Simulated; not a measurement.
# Ag2S4Fe2, r2SCAN +U: a self-consistent calculation at fixed positions

Program: an electronic-structure code (development build), plane waves with its own PAW datasets. The cell is strained, with displaced atoms. It was generated, and needn't be a real material.

## Input

Lengths are in Å, energies in eV and positions fractional. Keys for the starting density, mixing and convergence are left out.

```yaml
crystal:
  lattice:
    - [-0.005822, 5.771337, 0.037251]
    - [5.809967, -0.005822, 0.023392]
    - [2.880788, 2.848863, -5.236264]
  atoms:
    - { symbol: Ag, position: [0.999385, 0.995957, 0.98956] }
    - { symbol: Ag, position: [0.741435, 0.259891, 0.487438] }
    - { symbol: S, position: [0.384249, 0.421758, 0.739585] }
    - { symbol: S, position: [0.588504, 0.134931, 0.25202] }
    - { symbol: S, position: [0.873708, 0.83203, 0.750756] }
    - { symbol: S, position: [0.158585, 0.614794, 0.254288] }
    - { symbol: Fe, position: [0.499402, 0.49536, 0.992272], spin: 4.0 }
    - { symbol: Fe, position: [0.240848, 0.747707, 0.507719], spin: -4.0 }
kpoints:
  mp_grid: { grid: [4, 4, 4], shift: [0.0, 0.0, 0.0] }
magnetization:
  spin_polarized: true
scf:
  occupations: { method: fermi_dirac }
hamiltonian:
  pseudopotentials: { kind: paw }
  xc: r2scan
  hubbard:
    projectors: all-electron-ortho-atomic
    sites: [{ species: Fe, l: d, u_eff: 3.01 }]
basis:
  ecutwfc: 500
```

## Result

- Free energy: -27803.3893 eV per cell, -3475.4237 eV per atom (its zero depends on the PAW datasets)
- Energy extrapolated to zero smearing: -27803.3886 eV per cell
- Valence electrons: 94
- k-points at the start of the run: 36
- Spin: collinear
- Total spin moment of the cell: about 0.0 μB

Electrons near each atom are the smooth valence density's integral over a sphere (radii in Å: Ag 1.40, S 1.32, Fe 1.40). The spheres may overlap, only waves up to 11 Å⁻¹ are summed, and the values aren't ionic charges. The spin moments are the program's own, from other spheres that don't overlap.

| Atom | Electrons | Spin moment, μB |
|---|---|---|
| Ag 1 | 17.97 | 0.00 |
| Ag 2 | 18.05 | 0.00 |
| S 3 | 5.47 | 0.01 |
| S 4 | 5.43 | 0.01 |
| S 5 | 5.45 | -0.01 |
| S 6 | 5.40 | -0.01 |
| Fe 7 | 15.37 | 3.68 |
| Fe 8 | 15.30 | -3.71 |

Long-wave Fourier components of the smooth valence density, as its integral over the cell times exp(-iG·r), in electrons:

| h k l | d, Å | Re | Im |
|---|---|---|---|
| 0 0 1 | 5.266 | -0.44 | 1.10 |
| 0 1 0 | 5.105 | -0.92 | -1.02 |
| 1 0 0 | 5.089 | 0.80 | 1.28 |
| 0 1 1 | 5.070 | -0.20 | 1.66 |
| 1 0 1 | 5.034 | 3.05 | -0.43 |
| 1 -1 0 | 4.099 | 0.20 | -3.12 |
| 1 1 1 | 4.090 | 0.15 | 1.08 |
| 1 1 0 | 3.254 | 50.1 | 13.1 |
| 1 -1 -1 | 3.240 | 49.7 | -12.0 |
| 1 -1 1 | 3.229 | 49.5 | 14.7 |
| 1 1 2 | 3.207 | 49.2 | -6.16 |
| 1 0 -1 | 3.017 | 1.05 | -2.38 |
| 0 1 -1 | 3.016 | 5.50 | 1.96 |
| 0 1 2 | 2.994 | 4.60 | -1.49 |

This state isn't known to be the ground state.
